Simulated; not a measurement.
# H4P2O8Cs2, r2SCAN: a self-consistent calculation at fixed positions

Program: an electronic-structure code (development build), plane waves with its own PAW datasets. The cell is a slab in vacuum. It was generated, and needn't be a real material.

## Input

Lengths are in Å, energies in eV and positions fractional. Keys for the starting density, mixing and convergence are left out.

```yaml
crystal:
  lattice:
    - [7.923592, 0.0, 0.0]
    - [0.085625, 6.32012, 0.0]
    - [0.0, 0.0, 21.20130414]
  atoms:
    - { symbol: H, position: [0.329144, 0.731858, 0.40738043] }
    - { symbol: H, position: [0.497589, 0.259739, 0.5521437] }
    - { symbol: P, position: [0.160376, 0.755416, 0.4847968] }
    - { symbol: P, position: [0.688627, 0.262165, 0.47170117] }
    - { symbol: H, position: [0.914486, 0.499618, 0.48496321] }
    - { symbol: H, position: [0.920855, 0.000437, 0.47627079] }
    - { symbol: O, position: [0.176384, 0.751544, 0.55589125] }
    - { symbol: O, position: [0.656108, 0.246684, 0.40091873] }
    - { symbol: O, position: [0.330965, 0.749574, 0.4559355] }
    - { symbol: O, position: [0.497044, 0.252152, 0.5078612] }
    - { symbol: Cs, position: [0.084495, 0.22391, 0.59908127] }
    - { symbol: Cs, position: [0.560381, 0.749733, 0.5881107] }
    - { symbol: O, position: [0.065029, 0.929144, 0.45851236] }
    - { symbol: O, position: [0.779251, 0.445025, 0.50527519] }
    - { symbol: O, position: [0.082236, 0.540517, 0.46727716] }
    - { symbol: O, position: [0.755306, 0.06001, 0.50260016] }
kpoints:
  mp_grid: { grid: [3, 3, 1], shift: [0.5, 0.5, 0.0] }
magnetization:
  spin_polarized: false
scf:
  occupations: { method: fermi_dirac }
  lower_state_search: "off"
hamiltonian:
  pseudopotentials: { kind: paw }
  xc: r2scan
efield:
  axis: 3
  dipole_correction: true
  amplitude: 0.083
basis:
  ecutwfc: 500
```

## Result

- Free energy: -17506.8880 eV per cell, -1094.1805 eV per atom (its zero depends on the PAW datasets)
- Energy extrapolated to zero smearing: -17506.8854 eV per cell
- Valence electrons: 80
- k-points at the start of the run: 5
- Spin: not polarised

Electrons near each atom are the smooth valence density's integral over a sphere (radii in Å: H 0.66, P 1.39, O 0.95, Cs 1.40). The spheres may overlap, only waves up to 11 Å⁻¹ are summed, and the values aren't ionic charges.

| Atom | Electrons |
|---|---|
| H 1 | 0.85 |
| H 2 | 1.14 |
| P 3 | 10.77 |
| P 4 | 9.15 |
| H 5 | 0.66 |
| H 6 | 0.57 |
| O 7 | 5.91 |
| O 8 | 5.79 |
| O 9 | 6.09 |
| O 10 | 5.96 |
| Cs 11 | 6.66 |
| Cs 12 | 6.66 |
| O 13 | 6.04 |
| O 14 | 5.96 |
| O 15 | 5.91 |
| O 16 | 5.92 |

Long-wave Fourier components of the smooth valence density, as its integral over the cell times exp(-iG·r), in electrons:

| h k l | d, Å | Re | Im |
|---|---|---|---|
| 0 0 1 | 21.201 | -73.8 | 2.21 |
| 0 0 2 | 10.601 | 57.7 | -2.31 |
| 1 0 0 | 7.923 | 2.92 | 0.24 |
| 1 0 1 | 7.422 | -0.38 | 0.60 |
| 1 0 -1 | 7.422 | -5.82 | -1.20 |
| 0 0 3 | 7.067 | -37.7 | -0.36 |
| 1 0 2 | 6.346 | -0.25 | -0.12 |
| 1 0 -2 | 6.346 | 7.33 | 1.24 |
| 0 1 0 | 6.320 | 0.40 | -0.08 |
| 0 1 1 | 6.057 | -2.17 | -0.23 |
| 0 1 -1 | 6.057 | 1.93 | -0.85 |
| 0 1 2 | 5.428 | 2.51 | 1.44 |
| 0 1 -2 | 5.428 | -3.68 | 2.21 |
| 0 0 4 | 5.300 | 20.2 | 4.66 |

This state isn't known to be the ground state.
